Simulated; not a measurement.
# TeBiCu3S3, BLYP: a self-consistent calculation at fixed positions

Program: an electronic-structure code (development build), plane waves with its own PAW datasets. The cell is a known structure type with other elements put in, at an estimated volume. It was generated, and needn't be a real material.

## Input

Lengths are in Å, energies in eV and positions fractional. Keys for the starting density, mixing and convergence are left out.

```yaml
crystal:
  lattice:
    - [3.760915, 2.171365, 3.543279]
    - [-3.760915, 2.171365, 3.543279]
    - [0.0, -4.34273, 3.543279]
  atoms:
    - { symbol: Te, position: [0.25, 0.25, 0.25] }
    - { symbol: Bi, position: [0.5691, 0.5691, 0.5691] }
    - { symbol: Cu, position: [0.7684, 0.1991, 0.7684] }
    - { symbol: Cu, position: [0.7684, 0.7684, 0.1991] }
    - { symbol: Cu, position: [0.1991, 0.7684, 0.7684] }
    - { symbol: S, position: [0.9734, 0.4641, 0.9734] }
    - { symbol: S, position: [0.9734, 0.9734, 0.4641] }
    - { symbol: S, position: [0.4641, 0.9734, 0.9734] }
kpoints:
  mp_grid: { grid: [3, 3, 3], shift: [0.0, 0.0, 0.0] }
magnetization:
  spin_polarized: false
scf:
  occupations: { method: gaussian, width: 0.0219 }
  lower_state_search: "off"
hamiltonian:
  pseudopotentials: { kind: paw }
  xc: blyp
basis:
  ecutwfc: 420
```

## Result

- Free energy: -42043.7422 eV per cell, -5255.4678 eV per atom (its zero depends on the PAW datasets)
- Energy extrapolated to zero smearing: -42043.7414 eV per cell
- Valence electrons: 106
- k-points at the start of the run: 6
- Spin: not polarised

Electrons near each atom are the smooth valence density's integral over a sphere (radii in Å: Te 1.40, Bi 1.40, Cu 1.40, S 1.32). The spheres may overlap, only waves up to 11 Å⁻¹ are summed, and the values aren't ionic charges.

| Atom | Electrons |
|---|---|
| Te 1 | 14.14 |
| Bi 2 | 12.98 |
| Cu 3 | 18.65 |
| Cu 4 | 18.65 |
| Cu 5 | 18.65 |
| S 6 | 5.39 |
| S 7 | 5.39 |
| S 8 | 5.39 |

Long-wave Fourier components of the smooth valence density, as its integral over the cell times exp(-iG·r), in electrons:

| h k l | d, Å | Re | Im |
|---|---|---|---|
| 0 0 1 | 5.554 | 3.12 | 10.4 |
| 1 0 0 | 5.554 | 3.12 | 10.4 |
| 0 1 0 | 5.554 | 3.12 | 10.4 |
| 1 0 1 | 4.118 | 7.72 | 0.74 |
| 0 1 1 | 4.118 | 7.72 | 0.74 |
| 1 1 0 | 4.118 | 7.72 | 0.74 |
| 0 1 -1 | 3.761 | 4.15 | 0.00 |
| 1 0 -1 | 3.761 | 4.15 | 0.00 |
| 1 -1 0 | 3.761 | 4.15 | 0.00 |
| 1 1 1 | 3.543 | -15.1 | 60.7 |
| 1 -1 1 | 3.114 | -14.1 | -48.5 |
| 1 -1 -1 | 3.114 | -14.1 | 48.5 |
| 1 1 -1 | 3.114 | -14.1 | -48.5 |
| 0 0 2 | 2.777 | -36.4 | -5.00 |

This state isn't known to be the ground state.
